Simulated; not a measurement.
# S4Li2Nb2, a composed functional: a self-consistent calculation at fixed positions

Program: an electronic-structure code (development build), plane waves with its own PAW datasets. The cell is strained, with displaced atoms. It was generated, and needn't be a real material.

## Input

Lengths are in Å, energies in eV and positions fractional. Keys for the starting density, mixing and convergence are left out.

```yaml
crystal:
  lattice:
    - [1.655814, 2.847595, -0.015563]
    - [-1.663151, 2.851831, -0.013966]
    - [-0.006185, -0.066026, 12.818874]
  atoms:
    - { symbol: S, position: [0.334414, 0.333947, 0.129408] }
    - { symbol: S, position: [0.664118, 0.717824, 0.62445] }
    - { symbol: S, position: [0.333868, 0.296613, 0.382689] }
    - { symbol: S, position: [0.728811, 0.66066, 0.876894] }
    - { symbol: Li, position: [0.981498, 0.028536, 0.004804] }
    - { symbol: Li, position: [0.036524, 0.99014, 0.49918] }
    - { symbol: Nb, position: [0.00524, 0.988399, 0.25413] }
    - { symbol: Nb, position: [0.981614, 0.982214, 0.750071] }
kpoints:
  mp_grid: { grid: [4, 4, 1], shift: [0, 0, 0] }
magnetization:
  spin_polarized: false
scf:
  occupations: { method: fermi_dirac, width: 0.0353 }
hamiltonian:
  pseudopotentials: { kind: paw }
  xc: { preset: r2scan0, exx: 0.367 }
basis:
  ecutwfc: 500
```

## Result

The hybrid ran on the mesh above. Its free energy and density were then corrected to a 6×6×2 mesh, by adding the change that an r2SCAN run showed between the two meshes.

- Free energy: -13168.1485 eV per cell, -1646.0186 eV per atom (its zero depends on the PAW datasets)
- Valence electrons: 56
- k-points at the start of the run: 10
- Spin: not polarised

Electrons near each atom are the smooth valence density's integral over a sphere (radii in Å: S 1.32, Li 1.40, Nb 1.40). The spheres may overlap, only waves up to 11 Å⁻¹ are summed, and the values aren't ionic charges.

| Atom | Electrons |
|---|---|
| S 1 | 5.61 |
| S 2 | 5.63 |
| S 3 | 5.59 |
| S 4 | 5.61 |
| Li 5 | 2.98 |
| Li 6 | 3.12 |
| Nb 7 | 11.38 |
| Nb 8 | 11.46 |

Long-wave Fourier components of the smooth valence density, as the integral over the cell of the density times exp(-iG·r), in electrons:

| h k l | d, Å | Re | Im |
|---|---|---|---|
| 0 0 1 | 12.818 | -0.59 | -0.06 |
| 0 0 2 | 6.409 | -16.5 | 0.44 |
| 0 0 3 | 4.273 | 0.08 | -0.26 |
| 0 0 4 | 3.205 | 6.43 | 0.06 |
| 0 1 0 | 2.871 | 12.6 | 0.97 |
| 1 0 0 | 2.865 | 12.2 | 0.62 |
| 1 1 0 | 2.850 | 9.45 | 1.95 |
| 0 1 -1 | 2.804 | 5.11 | -0.44 |
| 1 0 -1 | 2.800 | 7.26 | 0.48 |
| 0 1 1 | 2.799 | -7.21 | -0.35 |
| 1 0 1 | 2.792 | -6.10 | 1.48 |
| 1 1 -1 | 2.788 | -3.31 | 1.20 |
| 1 1 1 | 2.776 | 3.65 | -0.44 |
| 0 1 -2 | 2.625 | -8.29 | -1.28 |

This state isn't known to be the ground state.
